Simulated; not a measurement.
# HgAs2O6Si2Ag2Sr, r2SCAN: a self-consistent calculation at fixed positions

Program: an electronic-structure code (development build), plane waves with its own PAW datasets. The cell is a stack of two films. It was generated, and needn't be a real material.

## Input

Lengths are in Å, energies in eV and positions fractional. Keys for the starting density, mixing and convergence are left out.

```yaml
crystal:
  lattice:
    - [4.68132, 0.034554, -0.032587]
    - [0.034055, 4.635692, 0.006976]
    - [-0.069796, 0.01516, 10.182973]
  atoms:
    - { symbol: Hg, position: [0.265394, 0.893486, 0.21683] }
    - { symbol: As, position: [0.730898, 0.429946, 0.077865] }
    - { symbol: As, position: [0.73878, 0.422902, 0.396242] }
    - { symbol: O, position: [0.527224, 0.251027, 0.237909] }
    - { symbol: O, position: [0.503305, 0.697134, 0.406974] }
    - { symbol: O, position: [0.53038, 0.703248, 0.045327] }
    - { symbol: O, position: [0.916331, 0.083704, 0.058658] }
    - { symbol: O, position: [0.935156, 0.52744, 0.257361] }
    - { symbol: O, position: [0.939107, 0.079022, 0.433225] }
    - { symbol: Si, position: [0.306604, 0.450438, 0.742088] }
    - { symbol: Si, position: [0.305505, 0.446263, 0.525773] }
    - { symbol: Ag, position: [0.819932, 0.445232, 0.877256] }
    - { symbol: Ag, position: [0.27599, 0.933492, 0.881231] }
    - { symbol: Sr, position: [0.806743, 0.934417, 0.652909] }
kpoints:
  mp_grid: { grid: [4, 4, 2], shift: [0.0, 0.5, 0.5] }
magnetization:
  spin_polarized: false
scf:
  occupations: { method: fermi_dirac, width: 0.0661 }
  lower_state_search: "off"
hamiltonian:
  pseudopotentials: { kind: paw }
  xc: r2scan
basis:
  ecutwfc: 500
```

## Result

- Free energy: -46997.7097 eV per cell, -3356.9793 eV per atom (its zero depends on the PAW datasets)
- Energy extrapolated to zero smearing: -46997.6810 eV per cell
- Valence electrons: 142
- k-points at the start of the run: 16
- Spin: not polarised

Electrons near each atom are the smooth valence density's integral over a sphere (radii in Å: Hg 1.40, As 1.40, O 0.95, Si 1.40, Ag 1.40, Sr 1.40). The spheres may overlap, only waves up to 11 Å⁻¹ are summed, and the values aren't ionic charges.

| Atom | Electrons |
|---|---|
| Hg 1 | 18.49 |
| As 2 | 15.88 |
| As 3 | 15.67 |
| O 4 | 5.66 |
| O 5 | 5.83 |
| O 6 | 5.86 |
| O 7 | 5.60 |
| O 8 | 5.73 |
| O 9 | 5.61 |
| Si 10 | 3.40 |
| Si 11 | 3.47 |
| Ag 12 | 18.41 |
| Ag 13 | 18.00 |
| Sr 14 | 8.05 |

Long-wave Fourier components of the smooth valence density, as its integral over the cell times exp(-iG·r), in electrons:

| h k l | d, Å | Re | Im |
|---|---|---|---|
| 0 0 1 | 10.182 | 23.8 | -18.5 |
| 0 0 2 | 5.091 | -2.35 | 21.7 |
| 1 0 0 | 4.681 | -0.18 | 17.8 |
| 0 1 0 | 4.635 | -6.89 | 1.83 |
| 1 0 -1 | 4.275 | -0.64 | -10.8 |
| 1 0 1 | 4.231 | 0.60 | 4.07 |
| 0 1 1 | 4.224 | -0.29 | 6.39 |
| 0 1 -1 | 4.214 | 0.57 | -2.09 |
| 1 0 -2 | 3.470 | 1.53 | 17.7 |
| 0 1 2 | 3.433 | -6.95 | -16.4 |
| 1 0 2 | 3.422 | -0.93 | 23.1 |
| 0 1 -2 | 3.422 | -12.7 | 4.57 |
| 0 0 3 | 3.394 | -12.3 | 4.41 |
| 1 1 0 | 3.318 | 27.9 | -53.8 |

This state isn't known to be the ground state.
